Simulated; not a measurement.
# Yb4Sb4Bi4, PBE: a self-consistent calculation at fixed positions

Program: an electronic-structure code (development build), plane waves with its own PAW datasets. The cell is a known structure type with other elements put in, at an estimated volume. It was generated, and needn't be a real material.

## Input

Lengths are in Å, energies in eV and positions fractional. Keys for the starting density, mixing and convergence are left out.

```yaml
crystal:
  lattice:
    - [8.098427, 0.0, 0.0]
    - [0.0, 4.847884, 0.0]
    - [0.0, 0.0, 8.844141]
  atoms:
    - { symbol: Yb, position: [0.0177, 0.25, 0.6959] }
    - { symbol: Yb, position: [0.4823, 0.75, 0.1959] }
    - { symbol: Yb, position: [0.5177, 0.25, 0.8041] }
    - { symbol: Yb, position: [0.9823, 0.75, 0.3041] }
    - { symbol: Sb, position: [0.2595, 0.25, 0.3905] }
    - { symbol: Sb, position: [0.2405, 0.75, 0.8905] }
    - { symbol: Sb, position: [0.7595, 0.25, 0.1095] }
    - { symbol: Sb, position: [0.7405, 0.75, 0.6095] }
    - { symbol: Bi, position: [0.1454, 0.25, 0.0647] }
    - { symbol: Bi, position: [0.3546, 0.75, 0.5647] }
    - { symbol: Bi, position: [0.6454, 0.25, 0.4353] }
    - { symbol: Bi, position: [0.8546, 0.75, 0.9353] }
kpoints:
  mp_grid: { grid: [3, 4, 2], shift: [0.0, 0.5, 0.0] }
magnetization:
  spin_polarized: false
scf:
  occupations: { method: fermi_dirac, width: 0.0173 }
  lower_state_search: "off"
hamiltonian:
  pseudopotentials: { kind: paw }
  xc: pbe
basis:
  ecutwfc: 420
```

## Result

- Free energy: -130706.6419 eV per cell, -10892.2202 eV per atom (its zero depends on the PAW datasets)
- Energy extrapolated to zero smearing: -130706.6368 eV per cell
- Valence electrons: 216
- k-points at the start of the run: 8
- Spin: not polarised

Electrons near each atom are the smooth valence density's integral over a sphere (radii in Å: Yb 1.40, Sb 1.40, Bi 1.40). The spheres may overlap, only waves up to 11 Å⁻¹ are summed, and the values aren't ionic charges.

| Atom | Electrons |
|---|---|
| Yb 1 | 21.98 |
| Yb 2 | 21.98 |
| Yb 3 | 21.98 |
| Yb 4 | 21.98 |
| Sb 5 | 13.16 |
| Sb 6 | 13.16 |
| Sb 7 | 13.16 |
| Sb 8 | 13.16 |
| Bi 9 | 12.91 |
| Bi 10 | 12.91 |
| Bi 11 | 12.91 |
| Bi 12 | 12.91 |

Long-wave Fourier components of the smooth valence density, as its integral over the cell times exp(-iG·r), in electrons:

| h k l | d, Å | Re | Im |
|---|---|---|---|
| 1 0 1 | 5.973 | 2.04 | 0.00 |
| 1 0 -1 | 5.973 | 2.04 | 0.00 |
| 0 0 2 | 4.422 | -22.3 | 0.00 |
| 0 1 1 | 4.251 | 27.6 | 0.00 |
| 0 1 -1 | 4.251 | -27.6 | 0.00 |
| 2 0 0 | 4.049 | 20.3 | 0.00 |
| 1 0 2 | 3.881 | 13.7 | 0.00 |
| 1 0 -2 | 3.881 | -13.7 | 0.00 |
| 1 1 1 | 3.764 | 6.73 | 0.00 |
| 1 1 -1 | 3.764 | 6.73 | 0.00 |
| 1 -1 1 | 3.764 | -6.73 | 0.00 |
| 1 -1 -1 | 3.764 | -6.73 | 0.00 |
| 2 0 1 | 3.682 | 3.68 | 0.00 |
| 2 0 -1 | 3.682 | -3.68 | 0.00 |

This state isn't known to be the ground state.
